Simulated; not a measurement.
# Lu2CuClO2, r2SCAN: a self-consistent calculation at fixed positions

Program: an electronic-structure code (development build), plane waves with its own PAW datasets. The cell is a known structure type with other elements put in, at an estimated volume. It was generated, and needn't be a real material.

## Input

Lengths are in Å, energies in eV and positions fractional. Keys for the starting density, mixing and convergence are left out.

```yaml
crystal:
  lattice:
    - [2.012602, 3.485927, 0.0]
    - [-2.012602, 3.485927, 0.0]
    - [0.0, -2.323952, 8.989998]
  atoms:
    - { symbol: Lu, position: [0.255, 0.255, 0.765] }
    - { symbol: Lu, position: [0.745, 0.745, 0.235] }
    - { symbol: Cu, position: [0.5, 0.5, 0.5] }
    - { symbol: Cl, position: [0.0, 0.0, 0.0] }
    - { symbol: O, position: [0.437, 0.437, 0.311] }
    - { symbol: O, position: [0.563, 0.563, 0.689] }
kpoints:
  mp_grid: { grid: [5, 5, 2], shift: [0.5, 0.5, 0.5] }
magnetization:
  spin_polarized: false
scf:
  occupations: { method: fermi_dirac }
  lower_state_search: "off"
hamiltonian:
  pseudopotentials: { kind: paw }
  xc: r2scan
basis:
  ecutwfc: 500
```

## Result

- Free energy: -38344.0376 eV per cell, -6390.6729 eV per atom (its zero depends on the PAW datasets)
- Energy extrapolated to zero smearing: -38343.9748 eV per cell
- Valence electrons: 88
- k-points at the start of the run: 15
- Spin: not polarised

Electrons near each atom are the smooth valence density's integral over a sphere (radii in Å: Lu 1.40, Cu 1.40, Cl 1.28, O 0.95). The spheres may overlap, only waves up to 11 Å⁻¹ are summed, and the values aren't ionic charges.

| Atom | Electrons |
|---|---|
| Lu 1 | 22.63 |
| Lu 2 | 22.63 |
| Cu 3 | 19.77 |
| Cl 4 | 6.21 |
| O 5 | 5.76 |
| O 6 | 5.76 |

Long-wave Fourier components of the smooth valence density, as its integral over the cell times exp(-iG·r), in electrons:

| h k l | d, Å | Re | Im |
|---|---|---|---|
| 0 0 1 | 8.990 | -11.9 | 0.00 |
| 0 0 2 | 4.495 | -25.9 | 0.00 |
| 0 1 0 | 3.457 | -21.4 | 0.00 |
| 1 1 -1 | 3.457 | -21.4 | 0.00 |
| 1 0 0 | 3.457 | -21.4 | 0.00 |
| 1 1 0 | 3.375 | -10.4 | 0.00 |
| 0 1 -1 | 3.375 | -10.4 | 0.00 |
| 1 0 -1 | 3.375 | -10.4 | 0.00 |
| 0 1 1 | 3.097 | 52.8 | 0.00 |
| 1 1 -2 | 3.097 | 52.8 | 0.00 |
| 1 0 1 | 3.097 | 52.8 | 0.00 |
| 0 0 3 | 2.997 | -12.5 | 0.00 |
| 0 1 -2 | 2.928 | -12.6 | 0.00 |
| 1 1 1 | 2.928 | -12.6 | 0.00 |

This state isn't known to be the ground state.
